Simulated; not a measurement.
# K2LiAlF6, PBE: a self-consistent calculation at fixed positions

Program: an electronic-structure code (development build), plane waves with its own PAW datasets. The cell is strained, with displaced atoms. It was generated, and needn't be a real material.

## Input

Lengths are in Å, energies in eV and positions fractional. Keys for the starting density, mixing and convergence are left out.

```yaml
crystal:
  lattice:
    - [0.007791, 3.942092, 3.962656]
    - [3.981326, 0.01217, 3.958276]
    - [4.004717, 3.961104, -0.011221]
  atoms:
    - { symbol: K, position: [0.23514, 0.241012, 0.254945] }
    - { symbol: K, position: [0.74027, 0.759277, 0.747669] }
    - { symbol: Li, position: [0.504543, 0.507245, 0.50877] }
    - { symbol: Al, position: [0.998378, 0.994865, 0.00498] }
    - { symbol: F, position: [0.77251, 0.247068, 0.222702] }
    - { symbol: F, position: [0.229121, 0.766127, 0.224038] }
    - { symbol: F, position: [0.244589, 0.763388, 0.752268] }
    - { symbol: F, position: [0.757463, 0.227263, 0.775907] }
    - { symbol: F, position: [0.233799, 0.241342, 0.748189] }
    - { symbol: F, position: [0.787877, 0.772615, 0.22193] }
kpoints:
  mp_grid: { grid: [4, 4, 4], shift: [0.0, 0.0, 0.0] }
magnetization:
  spin_polarized: false
scf:
  occupations: { method: fermi_dirac }
  lower_state_search: "off"
hamiltonian:
  pseudopotentials: { kind: paw }
  xc: pbe
basis:
  ecutwfc: 420
```

## Result

- Free energy: -8683.0696 eV per cell, -868.3070 eV per atom (its zero depends on the PAW datasets)
- Energy extrapolated to zero smearing: -8683.0696 eV per cell
- Valence electrons: 66
- k-points at the start of the run: 36
- Spin: not polarised

Electrons near each atom are the smooth valence density's integral over a sphere (radii in Å: K 1.40, Li 1.40, Al 1.40, F 0.96). The spheres may overlap, only waves up to 11 Å⁻¹ are summed, and the values aren't ionic charges.

| Atom | Electrons |
|---|---|
| K 1 | 7.87 |
| K 2 | 7.87 |
| Li 3 | 3.00 |
| Al 4 | 4.38 |
| F 5 | 6.75 |
| F 6 | 6.78 |
| F 7 | 6.75 |
| F 8 | 6.76 |
| F 9 | 6.74 |
| F 10 | 6.80 |

Long-wave Fourier components of the smooth valence density, as its integral over the cell times exp(-iG·r), in electrons:

| h k l | d, Å | Re | Im |
|---|---|---|---|
| 0 0 1 | 4.601 | 3.05 | 0.31 |
| 1 1 1 | 4.584 | 3.12 | 0.29 |
| 1 0 0 | 4.572 | 3.66 | -0.09 |
| 0 1 0 | 4.565 | 3.26 | 0.06 |
| 0 1 1 | 3.989 | 3.02 | 0.21 |
| 1 1 0 | 3.966 | 3.43 | 0.00 |
| 1 0 1 | 3.945 | 3.31 | -0.94 |
| 1 0 -1 | 2.818 | 1.57 | 4.42 |
| 1 1 2 | 2.816 | 1.39 | -0.38 |
| 1 2 1 | 2.807 | 1.27 | 2.31 |
| 0 1 -1 | 2.800 | 1.47 | 0.19 |
| 2 1 1 | 2.795 | 1.71 | 0.21 |
| 1 -1 0 | 2.794 | 1.15 | 0.50 |
| 0 1 2 | 2.410 | -1.28 | 0.08 |

This state isn't known to be the ground state.
